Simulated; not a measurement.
# Ru2O4, a composed functional: a self-consistent calculation at fixed positions

Program: an electronic-structure code (development build), plane waves with its own PAW datasets. The cell is disordered. It was generated, and needn't be a real material.

## Input

Lengths are in Å, energies in eV and positions fractional. Keys for the starting density, mixing and convergence are left out.

```yaml
crystal:
  lattice:
    - [4.705245, -0.364228, -0.713239]
    - [-0.203482, 3.95584, 0.447771]
    - [0.421839, -0.350519, 3.639781]
  atoms:
    - { symbol: Ru, position: [0.327145, 0.402834, 0.000291] }
    - { symbol: Ru, position: [0.674544, 0.933263, 0.600553] }
    - { symbol: O, position: [0.036736, 0.488427, 0.488933] }
    - { symbol: O, position: [0.183818, 0.958576, 0.588285] }
    - { symbol: O, position: [0.826341, 0.491738, 0.024809] }
    - { symbol: O, position: [0.023719, 0.900306, 0.1383] }
kpoints:
  mp_grid: { grid: [4, 5, 5], shift: [0.5, 0.5, 0.0] }
magnetization:
  spin_polarized: false
scf:
  occupations: { method: gaussian, width: 0.0342 }
  lower_state_search: "off"
hamiltonian:
  pseudopotentials: { kind: paw }
  xc:
    exchange: { pbe: { weight: 1.0, kappa: 0.777, mu: 0.2635 } }
    correlation: pbe
basis:
  ecutwfc: 420
```

## Result

- Free energy: -14081.0661 eV per cell, -2346.8443 eV per atom (its zero depends on the PAW datasets)
- Energy extrapolated to zero smearing: -14081.0636 eV per cell
- Valence electrons: 56
- k-points at the start of the run: 50
- Spin: not polarised

Electrons near each atom are the smooth valence density's integral over a sphere (radii in Å: Ru 1.40, O 0.95). The spheres may overlap, only waves up to 11 Å⁻¹ are summed, and the values aren't ionic charges.

| Atom | Electrons |
|---|---|
| Ru 1 | 14.55 |
| Ru 2 | 14.49 |
| O 3 | 5.36 |
| O 4 | 5.38 |
| O 5 | 5.36 |
| O 6 | 5.38 |

Long-wave Fourier components of the smooth valence density, as the integral over the cell of the density times exp(-iG·r), in electrons:

| h k l | d, Å | Re | Im |
|---|---|---|---|
| 1 0 0 | 4.722 | 3.04 | -2.03 |
| 0 1 0 | 3.945 | -0.01 | 1.58 |
| 0 0 1 | 3.679 | 1.14 | 4.43 |
| 1 -1 0 | 3.265 | 5.79 | 4.79 |
| 1 0 -1 | 2.940 | 0.97 | -1.99 |
| 1 0 1 | 2.866 | -4.57 | -12.5 |
| 1 1 0 | 2.835 | -7.74 | 10.1 |
| 0 1 1 | 2.700 | -15.4 | -1.97 |
| 0 1 -1 | 2.682 | -13.5 | -12.0 |
| 1 -1 -1 | 2.472 | 15.3 | -4.12 |
| 1 -1 1 | 2.414 | 5.00 | -6.85 |
| 2 0 0 | 2.361 | -6.42 | -2.26 |
| 1 1 -1 | 2.258 | 6.10 | 7.00 |
| 1 1 1 | 2.234 | 5.20 | -0.87 |

This state isn't known to be the ground state.
